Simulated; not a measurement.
# Ho2Si4Co, PBE: a self-consistent calculation at fixed positions

Program: an electronic-structure code (development build), plane waves with its own PAW datasets. The cell is a crystal's, with a point defect. It was generated, and needn't be a real material.

## Input

Lengths are in Å, energies in eV and positions fractional. Keys for the starting density, mixing and convergence are left out.

```yaml
crystal:
  lattice:
    - [3.996522, -0.002027, 0.002645]
    - [2.0024, -8.14309, 0.001308]
    - [-0.002619, -7.0e-06, -3.944452]
  atoms:
    - { symbol: Ho, position: [0.126152, 0.782675, 0.73163], spin: 4.0 }
    - { symbol: Ho, position: [0.920128, 0.200841, 0.256846], spin: 4.0 }
    - { symbol: Si, position: [0.259529, 0.494354, 0.244971] }
    - { symbol: Si, position: [0.747714, 0.509784, 0.778935] }
    - { symbol: Si, position: [0.450612, 0.08636, 0.726269] }
    - { symbol: Si, position: [0.524889, 0.916905, 0.246116] }
    - { symbol: Co, position: [0.665397, 0.637853, 0.227394], spin: 3.0 }
kpoints:
  mp_grid: { grid: [5, 3, 5], shift: [0.5, 0.0, 0.0] }
magnetization:
  spin_polarized: true
scf:
  occupations: { method: fermi_dirac }
hamiltonian:
  pseudopotentials: { kind: paw }
  xc: pbe
basis:
  ecutwfc: 420
```

## Result

- Free energy: -30311.6162 eV per cell, -4330.2309 eV per atom (its zero depends on the PAW datasets)
- Energy extrapolated to zero smearing: -30311.4884 eV per cell
- Valence electrons: 75
- k-points at the start of the run: 38
- Spin: collinear
- Total spin moment of the cell: about 7.5 μB

Electrons near each atom are the smooth valence density's integral over a sphere (radii in Å: Ho 1.40, Si 1.40, Co 1.39). The spheres may overlap, only waves up to 11 Å⁻¹ are summed, and the values aren't ionic charges. The spin moments are the program's own, from other spheres that don't overlap.

| Atom | Electrons | Spin moment, μB |
|---|---|---|
| Ho 1 | 18.93 | 3.70 |
| Ho 2 | 18.89 | 3.65 |
| Si 3 | 3.41 | 0.00 |
| Si 4 | 3.64 | 0.00 |
| Si 5 | 3.42 | -0.01 |
| Si 6 | 3.60 | -0.01 |
| Co 7 | 17.40 | 0.05 |

Long-wave Fourier components of the smooth valence density, as its integral over the cell times exp(-iG·r), in electrons:

| h k l | d, Å | Re | Im |
|---|---|---|---|
| 0 1 0 | 8.142 | -1.55 | 12.9 |
| 0 2 0 | 4.071 | -24.3 | -17.2 |
| 0 0 1 | 3.944 | -0.33 | -14.2 |
| 1 1 0 | 3.882 | 16.3 | -15.9 |
| 1 0 0 | 3.880 | 13.8 | 8.22 |
| 0 1 1 | 3.550 | -19.3 | 7.85 |
| 0 1 -1 | 3.550 | 14.6 | -6.66 |
| 1 2 0 | 3.220 | -0.53 | 5.12 |
| 1 -1 0 | 3.217 | 0.83 | -0.32 |
| 0 2 1 | 2.833 | -21.1 | -1.28 |
| 0 2 -1 | 2.833 | 24.5 | -2.50 |
| 1 1 -1 | 2.769 | 23.6 | -7.48 |
| 1 0 -1 | 2.768 | -26.4 | -1.42 |
| 1 1 1 | 2.765 | -27.8 | 3.00 |

This state isn't known to be the ground state. An open f shell has many self-consistent states, and a run often ends in a higher one.
